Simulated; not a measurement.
# Mn5Cl10Na2O4Rh2, r2SCAN: a self-consistent calculation at fixed positions

Program: an electronic-structure code (development build), plane waves with its own PAW datasets. The cell is a stack of two films. It was generated, and needn't be a real material.

## Input

Lengths are in Å, energies in eV and positions fractional. Keys for the starting density, mixing and convergence are left out.

```yaml
crystal:
  lattice:
    - [5.795753, -0.004189, -0.001933]
    - [-0.976296, -3.22237, -0.002834]
    - [-0.007748, 0.022792, 23.242194]
  atoms:
    - { symbol: Mn, position: [0.330913, 0.20086, 0.077605] }
    - { symbol: Mn, position: [0.258187, 0.653995, 0.23004] }
    - { symbol: Mn, position: [0.216879, 0.160059, 0.386607] }
    - { symbol: Mn, position: [0.059234, 0.614615, 0.54048] }
    - { symbol: Mn, position: [0.013392, 0.997117, 0.701448] }
    - { symbol: Cl, position: [0.077729, 0.632486, 0.111429] }
    - { symbol: Cl, position: [0.007787, 0.039271, 0.268163] }
    - { symbol: Cl, position: [0.900859, 0.501972, 0.4189] }
    - { symbol: Cl, position: [0.845637, 0.974639, 0.583518] }
    - { symbol: Cl, position: [0.672534, 0.391864, 0.727635] }
    - { symbol: Cl, position: [0.639789, 0.904398, 0.037218] }
    - { symbol: Cl, position: [0.551796, 0.361753, 0.193638] }
    - { symbol: Cl, position: [0.456905, 0.762708, 0.352214] }
    - { symbol: Cl, position: [0.372909, 0.268394, 0.504121] }
    - { symbol: Cl, position: [0.268863, 0.694451, 0.649814] }
    - { symbol: Na, position: [0.289829, 0.583172, 0.805503] }
    - { symbol: Na, position: [0.219161, 0.091576, 0.906795] }
    - { symbol: O, position: [0.02442, 0.999226, 0.830415] }
    - { symbol: O, position: [0.915697, 0.419848, 0.926314] }
    - { symbol: O, position: [0.5674, 0.737879, 0.875317] }
    - { symbol: O, position: [0.456535, 0.217116, 0.980422] }
    - { symbol: Rh, position: [0.789961, 0.277516, 0.854653] }
    - { symbol: Rh, position: [0.687304, 0.815066, 0.942571] }
kpoints:
  mp_grid: { grid: [3, 6, 1], shift: [0.0, 0.5, 0.5] }
magnetization:
  spin_polarized: false
scf:
  occupations: { method: fermi_dirac }
  lower_state_search: "off"
hamiltonian:
  pseudopotentials: { kind: paw }
  xc: r2scan
basis:
  ecutwfc: 500
```

## Result

- Free energy: -48432.2879 eV per cell, -2105.7516 eV per atom (its zero depends on the PAW datasets)
- Energy extrapolated to zero smearing: -48431.8167 eV per cell
- Valence electrons: 221
- k-points at the start of the run: 9
- Spin: not polarised

Electrons near each atom are the smooth valence density's integral over a sphere (radii in Å: Mn 1.40, Cl 1.28, Na 1.40, O 0.95, Rh 1.40). The spheres may overlap, only waves up to 11 Å⁻¹ are summed, and the values aren't ionic charges.

| Atom | Electrons |
|---|---|
| Mn 1 | 14.14 |
| Mn 2 | 14.12 |
| Mn 3 | 14.14 |
| Mn 4 | 14.15 |
| Mn 5 | 13.95 |
| Cl 6 | 6.27 |
| Cl 7 | 6.24 |
| Cl 8 | 6.18 |
| Cl 9 | 6.29 |
| Cl 10 | 6.19 |
| Cl 11 | 6.36 |
| Cl 12 | 6.20 |
| Cl 13 | 6.28 |
| Cl 14 | 6.17 |
| Cl 15 | 6.21 |
| Na 16 | 8.43 |
| Na 17 | 8.65 |
| O 18 | 5.66 |
| O 19 | 5.72 |
| O 20 | 5.91 |
| O 21 | 5.53 |
| Rh 22 | 16.77 |
| Rh 23 | 17.03 |

Long-wave Fourier components of the smooth valence density, as its integral over the cell times exp(-iG·r), in electrons:

| h k l | d, Å | Re | Im |
|---|---|---|---|
| 0 0 1 | 23.242 | 25.3 | 19.6 |
| 0 0 2 | 11.621 | 6.69 | 25.9 |
| 0 0 3 | 7.747 | -8.20 | 18.0 |
| 0 0 4 | 5.811 | -14.6 | 6.88 |
| 1 0 0 | 5.548 | 15.2 | -23.5 |
| 1 0 -1 | 5.398 | 3.36 | 2.91 |
| 1 0 1 | 5.395 | -60.6 | 37.9 |
| 1 0 -2 | 5.009 | 6.85 | 14.5 |
| 1 0 2 | 5.004 | -27.0 | 6.48 |
| 0 0 5 | 4.648 | -11.9 | -3.71 |
| 1 0 -3 | 4.513 | 9.54 | -3.28 |
| 1 0 3 | 4.508 | -28.0 | 5.82 |
| 1 0 -4 | 4.015 | 7.42 | 1.03 |
| 1 0 4 | 4.010 | -17.2 | -3.03 |

This state isn't known to be the ground state.
